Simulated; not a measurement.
# Se4CrNb2, r2SCAN +U: a self-consistent calculation at fixed positions

Program: an electronic-structure code (development build), plane waves with its own PAW datasets. The cell is a slab in vacuum. It was generated, and needn't be a real material.

## Input

Lengths are in Å, energies in eV and positions fractional. Keys for the starting density, mixing and convergence are left out.

```yaml
crystal:
  lattice:
    - [3.470555, 0.0, 0.0]
    - [-1.682744, 6.871167, 0.0]
    - [0.0, 0.0, 21.90260759]
  atoms:
    - { symbol: Se, position: [0.571679, 0.132071, 0.46290659], spin: 0.0 }
    - { symbol: Se, position: [0.290563, 0.576814, 0.4767348], spin: 0.0 }
    - { symbol: Cr, position: [0.913648, 0.860409, 0.4699447], spin: 3.0 }
    - { symbol: Se, position: [0.722863, 0.440619, 0.61191836], spin: 0.0 }
    - { symbol: Se, position: [0.943857, 0.891806, 0.58631588], spin: 0.0 }
    - { symbol: Nb, position: [0.127164, 0.249769, 0.54994434], spin: 1.0 }
    - { symbol: Nb, position: [0.717472, 0.45277, 0.38808165], spin: 1.0 }
kpoints:
  mp_grid: { grid: [5, 3, 1], shift: [0.5, 0.5, 0.0] }
magnetization:
  spin_polarized: true
scf:
  occupations: { method: gaussian, width: 0.0136 }
hamiltonian:
  pseudopotentials: { kind: paw }
  xc: r2scan
  hubbard:
    projectors: all-electron-ortho-atomic
    sites:
      - { species: Cr, l: d, u_eff: 2.83 }
      - { species: Nb, l: d, u_eff: 0.55 }
efield:
  axis: 3
  dipole_correction: true
basis:
  ecutwfc: 500
```

## Result

- Free energy: -34421.1118 eV per cell, -4917.3017 eV per atom (its zero depends on the PAW datasets)
- Energy extrapolated to zero smearing: -34421.1115 eV per cell
- Valence electrons: 104
- k-points at the start of the run: 8
- Spin: collinear
- Total spin moment of the cell: about 8.0 μB

Electrons near each atom are the smooth valence density's integral over a sphere (radii in Å: Se 1.40, Cr 1.40, Nb 1.40). The spheres may overlap, only waves up to 11 Å⁻¹ are summed, and the values aren't ionic charges. The spin moments are the program's own, from other spheres that don't overlap.

| Atom | Electrons | Spin moment, μB |
|---|---|---|
| Se 1 | 15.25 | -0.11 |
| Se 2 | 15.17 | -0.13 |
| Cr 3 | 13.18 | 3.66 |
| Se 4 | 15.01 | -0.10 |
| Se 5 | 14.95 | -0.25 |
| Nb 6 | 11.23 | 0.61 |
| Nb 7 | 11.08 | 2.09 |

Long-wave Fourier components of the smooth valence density, as the integral over the cell of the density times exp(-iG·r), in electrons:

| h k l | d, Å | Re | Im |
|---|---|---|---|
| 0 0 1 | 21.903 | -92.4 | 5.61 |
| 0 0 2 | 10.951 | 62.8 | -7.74 |
| 0 0 3 | 7.301 | -28.1 | 4.22 |
| 0 1 0 | 6.871 | -7.85 | -4.82 |
| 0 1 1 | 6.556 | 4.23 | 5.42 |
| 0 1 -1 | 6.556 | 3.63 | 1.36 |
| 0 1 2 | 5.820 | 4.18 | -3.16 |
| 0 1 -2 | 5.820 | 6.12 | 3.23 |
| 0 0 4 | 5.476 | 1.10 | 4.81 |
| 0 1 3 | 5.004 | -11.0 | -0.41 |
| 0 1 -3 | 5.004 | -15.4 | -6.59 |
| 0 0 5 | 4.380 | 11.3 | -16.8 |
| 0 1 4 | 4.282 | 10.8 | 3.50 |
| 0 1 -4 | 4.282 | 18.8 | 7.06 |

This state isn't known to be the ground state.
